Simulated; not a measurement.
# Pt2SiEu2, r2SCAN: a self-consistent calculation at fixed positions

Program: an electronic-structure code (development build), plane waves with its own PAW datasets. The cell is a crystal's, with a point defect. It was generated, and needn't be a real material.

## Input

Lengths are in Å, energies in eV and positions fractional. Keys for the starting density, mixing and convergence are left out.

```yaml
crystal:
  lattice:
    - [2.130312, 3.832239, 0.102947]
    - [-2.016172, 3.76634, 0.069257]
    - [0.061761, 0.182262, 7.748869]
  atoms:
    - { symbol: Pt, position: [0.3373, 0.333488, 0.752208] }
    - { symbol: Pt, position: [0.670737, 0.66964, 0.249363] }
    - { symbol: Si, position: [0.674732, 0.675349, 0.75308] }
    - { symbol: Eu, position: [0.003209, 0.997934, 0.995311] }
    - { symbol: Eu, position: [0.004515, 0.003894, 0.49942] }
kpoints:
  mp_grid: { grid: [5, 5, 3], shift: [0.5, 0.0, 0.0] }
magnetization:
  spin_polarized: false
scf:
  occupations: { method: fermi_dirac, width: 0.124 }
  lower_state_search: standard
hamiltonian:
  pseudopotentials: { kind: paw }
  xc: r2scan
basis:
  ecutwfc: 500
```

## Result

- Free energy: -43263.3089 eV per cell, -8652.6618 eV per atom (its zero depends on the PAW datasets)
- Energy extrapolated to zero smearing: -43263.1585 eV per cell
- Valence electrons: 74
- k-points at the start of the run: 38
- Spin: not polarised

Electrons near each atom are the smooth valence density's integral over a sphere (radii in Å: Pt 1.40, Si 1.40, Eu 1.40). The spheres may overlap, only waves up to 11 Å⁻¹ are summed, and the values aren't ionic charges.

| Atom | Electrons |
|---|---|
| Pt 1 | 17.23 |
| Pt 2 | 16.92 |
| Si 3 | 3.61 |
| Eu 4 | 14.68 |
| Eu 5 | 14.66 |

Long-wave Fourier components of the smooth valence density, as its integral over the cell times exp(-iG·r), in electrons:

| h k l | d, Å | Re | Im |
|---|---|---|---|
| 0 0 1 | 7.742 | 0.36 | 3.72 |
| 0 0 2 | 3.871 | -5.21 | 1.12 |
| 1 1 0 | 3.795 | 8.55 | -1.80 |
| 1 0 0 | 3.685 | 8.86 | 1.39 |
| 0 1 0 | 3.592 | 8.91 | 1.51 |
| 1 1 1 | 3.471 | -20.1 | 0.76 |
| 1 0 1 | 3.374 | 19.5 | -0.84 |
| 1 1 -1 | 3.348 | 19.4 | 0.34 |
| 1 0 -1 | 3.282 | -19.4 | 0.80 |
| 0 1 1 | 3.269 | 19.1 | -0.15 |
| 0 1 -1 | 3.248 | -19.3 | 0.75 |
| 1 1 2 | 2.774 | 28.2 | 0.27 |
| 1 0 2 | 2.718 | 27.9 | -0.89 |
| 1 1 -2 | 2.650 | 27.3 | -0.76 |

This state isn't known to be the ground state.
